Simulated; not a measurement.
# Ge2Pt4, a composed functional: a self-consistent calculation at fixed positions

Program: an electronic-structure code (development build), plane waves with its own PAW datasets. The cell is a known structure type with other elements put in, then strained and with its atoms displaced. It was generated, and needn't be a real material.

## Input

Lengths are in Å, energies in eV and positions fractional. Keys for the starting density, mixing and convergence are left out.

```yaml
crystal:
  lattice:
    - [0.094281, 3.679562, 3.65797]
    - [3.71995, 0.013378, 3.738873]
    - [3.747408, 3.787924, -0.014081]
  atoms:
    - { symbol: Ge, position: [0.986367, 0.991506, 0.032334] }
    - { symbol: Ge, position: [0.248872, 0.231076, 0.240533] }
    - { symbol: Pt, position: [0.614919, 0.621711, 0.613193] }
    - { symbol: Pt, position: [0.131459, 0.608128, 0.633361] }
    - { symbol: Pt, position: [0.64333, 0.617298, 0.133413] }
    - { symbol: Pt, position: [0.612252, 0.137307, 0.611621] }
kpoints:
  mp_grid: { grid: [3, 3, 3], shift: [0, 0, 0] }
magnetization:
  spin_polarized: false
scf:
  occupations: { method: fermi_dirac, width: 0.0196 }
hamiltonian:
  pseudopotentials: { kind: paw }
  xc:
    exchange: pbe
    correlation: pbe
    exx: { coeff: 0.2, omega: 0.289 }
basis:
  ecutwfc: 420
```

## Result

The hybrid ran on the mesh above. Its free energy and density were then corrected to a 4×4×4 mesh, by adding the change that a PBE run showed between the two meshes.

- Free energy: -58689.3247 eV per cell, -9781.5541 eV per atom (its zero depends on the PAW datasets)
- Valence electrons: 100
- k-points at the start of the run: 14
- Spin: not polarised

Electrons near each atom are the smooth valence density's integral over a sphere (radii in Å: Ge 1.40, Pt 1.40). The spheres may overlap, only waves up to 11 Å⁻¹ are summed, and the values aren't ionic charges.

| Atom | Electrons |
|---|---|
| Ge 1 | 12.47 |
| Ge 2 | 12.50 |
| Pt 3 | 17.27 |
| Pt 4 | 17.37 |
| Pt 5 | 17.24 |
| Pt 6 | 17.26 |

Long-wave Fourier components of the smooth valence density, as its integral over the cell times exp(-iG·r), in electrons:

| h k l | d, Å | Re | Im |
|---|---|---|---|
| 0 0 1 | 4.336 | -9.51 | 4.55 |
| 1 1 1 | 4.315 | -12.3 | -7.59 |
| 0 1 0 | 4.294 | -9.51 | 6.55 |
| 1 0 0 | 4.170 | -8.73 | 8.37 |
| 1 0 1 | 3.725 | 7.16 | -1.86 |
| 1 1 0 | 3.704 | -0.67 | 0.21 |
| 0 1 1 | 3.685 | 1.91 | -3.41 |
| 1 1 2 | 2.664 | 17.4 | 0.49 |
| 0 1 -1 | 2.661 | 17.4 | 4.35 |
| 1 2 1 | 2.637 | 17.3 | 1.21 |
| 2 1 1 | 2.593 | 17.0 | -0.57 |
| 1 0 -1 | 2.588 | 17.0 | 2.35 |
| 1 -1 0 | 2.577 | 17.3 | -1.90 |
| 1 0 2 | 2.276 | 15.2 | 18.3 |

This state isn't known to be the ground state.
